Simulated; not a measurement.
# Hf2Sb2S4Br2, a composed functional: a self-consistent calculation at fixed positions

Program: an electronic-structure code (development build), plane waves with its own PAW datasets. The cell is a known structure type with other elements put in, at an estimated volume. It was generated, and needn't be a real material.

## Input

Lengths are in Å, energies in eV and positions fractional. Keys for the starting density, mixing and convergence are left out.

```yaml
crystal:
  lattice:
    - [0.0, 3.984791, 0.0]
    - [6.554743, -1.992395, 0.0]
    - [0.173096, 0.0, -9.916747]
  atoms:
    - { symbol: Hf, position: [0.0, 0.0, 0.5] }
    - { symbol: Sb, position: [0.291, 0.582, 0.8094] }
    - { symbol: Sb, position: [0.709, 0.418, 0.1906] }
    - { symbol: S, position: [0.924, 0.848, 0.757] }
    - { symbol: S, position: [0.076, 0.152, 0.243] }
    - { symbol: Br, position: [0.366, 0.732, 0.4299] }
    - { symbol: Br, position: [0.634, 0.268, 0.5701] }
    - { symbol: S, position: [0.36, 0.72, 0.04884] }
    - { symbol: S, position: [0.64, 0.28, 0.95116] }
    - { symbol: Hf, position: [0.0, 0.0, 0.0] }
kpoints:
  mp_grid: { grid: [5, 3, 2], shift: [0.5, 0.0, 0.5] }
magnetization:
  spin_polarized: false
scf:
  occupations: { method: fermi_dirac }
  lower_state_search: "off"
hamiltonian:
  pseudopotentials: { kind: paw }
  xc: { exchange: b88, correlation: vwn5 }
basis:
  ecutwfc: 420
```

## Result

- Free energy: -54176.4982 eV per cell, -5417.6498 eV per atom (its zero depends on the PAW datasets)
- Energy extrapolated to zero smearing: -54176.2931 eV per cell
- Valence electrons: 120
- k-points at the start of the run: 15
- Spin: not polarised

Electrons near each atom are the smooth valence density's integral over a sphere (radii in Å: Hf 1.40, Sb 1.40, S 1.32, Br 1.40). The spheres may overlap, only waves up to 11 Å⁻¹ are summed, and the values aren't ionic charges.

| Atom | Electrons |
|---|---|
| Hf 1 | 23.82 |
| Sb 2 | 12.95 |
| Sb 3 | 12.95 |
| S 4 | 5.40 |
| S 5 | 5.40 |
| Br 6 | 6.16 |
| Br 7 | 6.16 |
| S 8 | 5.37 |
| S 9 | 5.37 |
| Hf 10 | 23.80 |

Long-wave Fourier components of the smooth valence density, as its integral over the cell times exp(-iG·r), in electrons:

| h k l | d, Å | Re | Im |
|---|---|---|---|
| 0 0 1 | 9.917 | 9.70 | 0.00 |
| 0 1 0 | 6.554 | 26.8 | 0.00 |
| 0 1 1 | 5.512 | -19.8 | 0.00 |
| 0 1 -1 | 5.424 | 3.44 | 0.00 |
| 0 0 2 | 4.958 | 31.0 | 0.00 |
| 0 1 2 | 3.988 | 37.9 | 0.00 |
| 0 1 -2 | 3.921 | 57.3 | 0.00 |
| 1 -1 0 | 3.812 | 30.6 | 0.00 |
| 1 0 0 | 3.812 | 30.6 | 0.00 |
| 1 -1 -1 | 3.565 | 9.77 | 0.00 |
| 1 0 1 | 3.565 | 9.77 | 0.00 |
| 1 0 -1 | 3.553 | -12.1 | 0.00 |
| 1 -1 1 | 3.553 | -12.1 | 0.00 |
| 0 0 3 | 3.306 | -15.9 | 0.00 |

This state isn't known to be the ground state.
